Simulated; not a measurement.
# Br2O6B2, a composed functional: a self-consistent calculation at fixed positions

Program: an electronic-structure code (development build), plane waves with its own PAW datasets. The cell is a known structure type with other elements put in, then strained and with its atoms displaced. It was generated, and needn't be a real material.

## Input

Lengths are in Å, energies in eV and positions fractional. Keys for the starting density, mixing and convergence are left out.

```yaml
crystal:
  lattice:
    - [2.524877, 4.536673, 0.053542]
    - [-2.59721, 4.578435, 0.040624]
    - [-2.558897, 1.599834, 5.678419]
  atoms:
    - { symbol: Br, position: [0.006964, 0.998901, 0.996752] }
    - { symbol: Br, position: [0.502257, 0.006837, 0.493204] }
    - { symbol: O, position: [0.979594, 0.777285, 0.756258] }
    - { symbol: O, position: [0.251276, 0.221434, 0.746535] }
    - { symbol: O, position: [0.525155, 0.496374, 0.758263] }
    - { symbol: O, position: [0.024209, 0.223893, 0.245712] }
    - { symbol: O, position: [0.751635, 0.782366, 0.252873] }
    - { symbol: O, position: [0.463626, 0.512793, 0.239654] }
    - { symbol: B, position: [0.24659, 0.502878, 0.74966] }
    - { symbol: B, position: [0.754545, 0.489311, 0.254602] }
kpoints:
  mp_grid: { grid: [4, 5, 3], shift: [0.5, 0.5, 0.5] }
magnetization:
  spin_polarized: false
scf:
  occupations: { method: fermi_dirac }
  lower_state_search: "off"
hamiltonian:
  pseudopotentials: { kind: paw }
  xc:
    exchange: { pbe: { weight: 1.0, kappa: 0.981, mu: 0.1497 } }
    correlation: lda
basis:
  ecutwfc: 420
```

## Result

- Free energy: -9296.2441 eV per cell, -929.6244 eV per atom (its zero depends on the PAW datasets)
- Energy extrapolated to zero smearing: -9296.1691 eV per cell
- Valence electrons: 56
- k-points at the start of the run: 30
- Spin: not polarised

Electrons near each atom are the smooth valence density's integral over a sphere (radii in Å: Br 1.40, O 0.95, B 1.15). The spheres may overlap, only waves up to 11 Å⁻¹ are summed, and the values aren't ionic charges.

| Atom | Electrons |
|---|---|
| Br 1 | 5.66 |
| Br 2 | 5.66 |
| O 3 | 5.66 |
| O 4 | 5.61 |
| O 5 | 5.64 |
| O 6 | 5.68 |
| O 7 | 5.56 |
| O 8 | 5.63 |
| B 9 | 4.56 |
| B 10 | 4.37 |

Long-wave Fourier components of the smooth valence density, as its integral over the cell times exp(-iG·r), in electrons:

| h k l | d, Å | Re | Im |
|---|---|---|---|
| 0 0 1 | 5.668 | 0.71 | -0.09 |
| 1 1 0 | 4.378 | 0.43 | 0.37 |
| 0 1 1 | 4.353 | -0.27 | 0.09 |
| 1 0 0 | 4.306 | 0.17 | -0.61 |
| 1 1 1 | 4.051 | -1.37 | 0.06 |
| 0 1 0 | 3.965 | -1.96 | 0.04 |
| 1 0 -1 | 3.908 | -2.51 | -0.32 |
| 0 1 2 | 3.098 | 12.8 | 0.17 |
| 1 0 1 | 3.092 | 13.7 | -0.18 |
| 1 1 -1 | 3.076 | 14.6 | -0.40 |
| 0 0 2 | 2.834 | -22.8 | 0.32 |
| 1 1 2 | 2.753 | -0.78 | -0.33 |
| 0 1 -1 | 2.705 | -0.67 | 0.33 |
| 1 0 -2 | 2.680 | 0.37 | 0.22 |

This state isn't known to be the ground state.
